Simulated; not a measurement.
# Si4O8, r2SCAN: a self-consistent calculation at fixed positions

Program: an electronic-structure code (development build), plane waves with its own PAW datasets. The cell matches entry 9014436 of the Crystallography Open Database, at 1.050 times its volume per atom.

## Input

Lengths are in Å, energies in eV and positions fractional. Keys for the starting density, mixing and convergence are left out.

```yaml
crystal:
  lattice:
    - [4.70743096, 0.0, 0.0]
    - [0.0, 4.70743096, 0.0]
    - [0.0, 0.0, 6.31011202]
  atoms:
    - { symbol: Si, position: [0.3353, 0.3353, 0.0] }
    - { symbol: Si, position: [0.1647, 0.8353, 0.25] }
    - { symbol: Si, position: [0.6647, 0.6647, 0.5] }
    - { symbol: Si, position: [0.8353, 0.1647, 0.75] }
    - { symbol: O, position: [0.2276, 0.1768, 0.2228] }
    - { symbol: O, position: [0.3232, 0.7276, 0.4728] }
    - { symbol: O, position: [0.7724, 0.8232, 0.7228] }
    - { symbol: O, position: [0.6768, 0.2724, 0.9728] }
    - { symbol: O, position: [0.7276, 0.3232, 0.5272] }
    - { symbol: O, position: [0.8232, 0.7724, 0.2772] }
    - { symbol: O, position: [0.2724, 0.6768, 0.0272] }
    - { symbol: O, position: [0.1768, 0.2276, 0.7772] }
kpoints:
  mp_grid: { grid: [4, 4, 3], shift: [0.0, 0.0, 0.5] }
magnetization:
  spin_polarized: false
scf:
  occupations: { method: gaussian, width: 0.063 }
  lower_state_search: "off"
hamiltonian:
  pseudopotentials: { kind: paw }
  xc: r2scan
basis:
  ecutwfc: 500
```

## Result

- Free energy: -7119.2267 eV per cell, -593.2689 eV per atom (its zero depends on the PAW datasets)
- Energy extrapolated to zero smearing: -7119.2267 eV per cell
- Valence electrons: 64
- k-points at the start of the run: 12
- Spin: not polarised

Electrons near each atom are the smooth valence density's integral over a sphere (radii in Å: Si 1.40, O 0.95). The spheres may overlap, only waves up to 11 Å⁻¹ are summed, and the values aren't ionic charges.

| Atom | Electrons |
|---|---|
| Si 1 | 6.68 |
| Si 2 | 6.68 |
| Si 3 | 6.68 |
| Si 4 | 6.68 |
| O 5 | 5.95 |
| O 6 | 5.95 |
| O 7 | 5.95 |
| O 8 | 5.95 |
| O 9 | 5.95 |
| O 10 | 5.95 |
| O 11 | 5.95 |
| O 12 | 5.95 |

Long-wave Fourier components of the smooth valence density, as its integral over the cell times exp(-iG·r), in electrons:

| h k l | d, Å | Re | Im |
|---|---|---|---|
| 0 1 1 | 3.773 | 6.65 | -6.65 |
| 0 1 -1 | 3.773 | -6.65 | -6.65 |
| 1 0 1 | 3.773 | -6.65 | -6.65 |
| 1 0 -1 | 3.773 | 6.65 | -6.65 |
| 1 1 0 | 3.329 | 3.40 | 0.00 |
| 1 -1 0 | 3.329 | 3.40 | 0.00 |
| 1 1 1 | 2.944 | 0.00 | 5.19 |
| 1 1 -1 | 2.944 | 0.00 | 5.19 |
| 1 -1 1 | 2.944 | -5.19 | 0.00 |
| 1 -1 -1 | 2.944 | 5.19 | 0.00 |
| 0 1 2 | 2.621 | -10.4 | 0.00 |
| 0 1 -2 | 2.621 | -10.4 | 0.00 |
| 1 0 2 | 2.621 | -10.4 | 0.00 |
| 1 0 -2 | 2.621 | -10.4 | 0.00 |

This state isn't known to be the ground state.
